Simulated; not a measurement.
# Ge2Zr2F12, PBE: a self-consistent calculation at fixed positions

Program: an electronic-structure code (development build), plane waves with its own PAW datasets. The cell is a known structure type with other elements put in, at an estimated volume. It was generated, and needn't be a real material.

## Input

Lengths are in Å, energies in eV and positions fractional. Keys for the starting density, mixing and convergence are left out.

```yaml
crystal:
  lattice:
    - [6.481742, 0.0, 0.0]
    - [0.0, 5.146945, 0.0]
    - [-2.814375, 0.0, 6.250887]
  atoms:
    - { symbol: Ge, position: [0.75, 0.031, 0.25] }
    - { symbol: Ge, position: [0.25, 0.969, 0.75] }
    - { symbol: Zr, position: [0.75, 0.48265, 0.75] }
    - { symbol: Zr, position: [0.25, 0.51735, 0.25] }
    - { symbol: F, position: [0.6795, 0.205, 0.9173] }
    - { symbol: F, position: [0.8205, 0.205, 0.5827] }
    - { symbol: F, position: [0.3205, 0.795, 0.0827] }
    - { symbol: F, position: [0.1795, 0.795, 0.4173] }
    - { symbol: F, position: [0.9184, 0.6849, 0.0332] }
    - { symbol: F, position: [0.5816, 0.6849, 0.4668] }
    - { symbol: F, position: [0.0816, 0.3151, 0.9668] }
    - { symbol: F, position: [0.4184, 0.3151, 0.5332] }
    - { symbol: F, position: [0.5101, 0.6842, 0.8082] }
    - { symbol: F, position: [0.9899, 0.6842, 0.6918] }
    - { symbol: F, position: [0.4899, 0.3158, 0.1918] }
    - { symbol: F, position: [0.0101, 0.3158, 0.3082] }
kpoints:
  mp_grid: { grid: [3, 4, 3], shift: [0.0, 0.5, 0.5] }
magnetization:
  spin_polarized: false
scf:
  occupations: { method: fermi_dirac }
  lower_state_search: "off"
hamiltonian:
  pseudopotentials: { kind: paw }
  xc: pbe
basis:
  ecutwfc: 420
```

## Result

- Free energy: -26673.2867 eV per cell, -1667.0804 eV per atom (its zero depends on the PAW datasets)
- Energy extrapolated to zero smearing: -26673.2867 eV per cell
- Valence electrons: 136
- k-points at the start of the run: 10
- Spin: not polarised

Electrons near each atom are the smooth valence density's integral over a sphere (radii in Å: Ge 1.40, Zr 1.40, F 0.96). The spheres may overlap, only waves up to 11 Å⁻¹ are summed, and the values aren't ionic charges.

| Atom | Electrons |
|---|---|
| Ge 1 | 12.27 |
| Ge 2 | 12.27 |
| Zr 3 | 10.49 |
| Zr 4 | 10.49 |
| F 5 | 6.74 |
| F 6 | 6.74 |
| F 7 | 6.74 |
| F 8 | 6.74 |
| F 9 | 6.76 |
| F 10 | 6.76 |
| F 11 | 6.76 |
| F 12 | 6.76 |
| F 13 | 6.74 |
| F 14 | 6.74 |
| F 15 | 6.74 |
| F 16 | 6.74 |

Long-wave Fourier components of the smooth valence density, as its integral over the cell times exp(-iG·r), in electrons:

| h k l | d, Å | Re | Im |
|---|---|---|---|
| 1 0 -1 | 5.591 | 8.32 | 0.00 |
| 0 1 0 | 5.147 | -8.06 | 0.00 |
| 0 1 1 | 3.973 | -7.01 | 0.00 |
| 0 1 -1 | 3.973 | 7.01 | 0.00 |
| 1 1 0 | 3.881 | 14.3 | 0.00 |
| 1 -1 0 | 3.881 | -14.3 | 0.00 |
| 1 1 -1 | 3.787 | -38.7 | 0.00 |
| 1 -1 -1 | 3.787 | -38.7 | 0.00 |
| 1 0 1 | 3.617 | 0.23 | 0.00 |
| 0 0 2 | 3.125 | -16.2 | 0.00 |
| 1 1 1 | 2.959 | 20.3 | 0.00 |
| 1 -1 1 | 2.959 | 20.3 | 0.00 |
| 2 0 0 | 2.955 | -11.1 | 0.00 |
| 1 1 -2 | 2.836 | -15.4 | 0.00 |

This state isn't known to be the ground state.
